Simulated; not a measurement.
# Zn2AgAu, r2SCAN with spin-orbit coupling: a self-consistent calculation at fixed positions

Program: an electronic-structure code (development build), plane waves with its own PAW datasets. The cell matches entry 2310025 of the Crystallography Open Database, at 0.993 times its volume per atom.

## Input

Lengths are in Å, energies in eV and positions fractional. Keys for the starting density, mixing and convergence are left out.

```yaml
crystal:
  lattice:
    - [0.0, 3.140213, 3.140213]
    - [3.140213, 0.0, 3.140213]
    - [3.140213, 3.140213, 0.0]
  atoms:
    - { symbol: Zn, position: [0.25, 0.25, 0.25] }
    - { symbol: Zn, position: [0.75, 0.75, 0.75] }
    - { symbol: Ag, position: [0.0, 0.0, 0.0] }
    - { symbol: Au, position: [0.5, 0.5, 0.5] }
kpoints:
  mp_grid: { grid: [5, 5, 5], shift: [0.0, 0.0, 0.0] }
magnetization:
  noncollinear: true
  spin_orbit: true
scf:
  occupations: { method: fermi_dirac }
hamiltonian:
  pseudopotentials: { kind: paw_fr }
  xc: r2scan
basis:
  ecutwfc: 500
```

## Result

- Free energy: -27382.3640 eV per cell, -6845.5910 eV per atom (its zero depends on the PAW datasets)
- Energy extrapolated to zero smearing: -27382.3457 eV per cell
- Valence electrons: 62
- k-points at the start of the run: 10
- Spin: spinor wavefunctions, with every site's spin moment under 0.01 μB

Electrons near each atom are the smooth valence density's integral over a sphere (radii in Å: Zn 1.40, Ag 1.40, Au 1.40). The spheres may overlap, only waves up to 11 Å⁻¹ are summed, and the values aren't ionic charges.

| Atom | Electrons |
|---|---|
| Zn 1 | 11.42 |
| Zn 2 | 11.42 |
| Ag 3 | 18.20 |
| Au 4 | 17.97 |

Long-wave Fourier components of the smooth valence density, as its integral over the cell times exp(-iG·r), in electrons:

| h k l | d, Å | Re | Im |
|---|---|---|---|
| 0 1 0 | 3.626 | 0.69 | 0.00 |
| 1 0 0 | 3.626 | 0.69 | 0.00 |
| 0 0 1 | 3.626 | 0.69 | 0.00 |
| 1 1 1 | 3.626 | 0.69 | 0.00 |
| 0 1 1 | 3.140 | 7.94 | 0.00 |
| 1 0 1 | 3.140 | 7.94 | 0.00 |
| 1 1 0 | 3.140 | 7.94 | 0.00 |
| 1 -1 0 | 2.220 | 31.6 | 0.00 |
| 0 1 -1 | 2.220 | 31.6 | 0.00 |
| 1 0 -1 | 2.220 | 31.6 | 0.00 |
| 1 2 1 | 2.220 | 31.6 | 0.00 |
| 2 1 1 | 2.220 | 31.6 | 0.00 |
| 1 1 2 | 2.220 | 31.6 | 0.00 |
| 1 -1 1 | 1.894 | 1.38 | 0.00 |

This state isn't known to be the ground state.
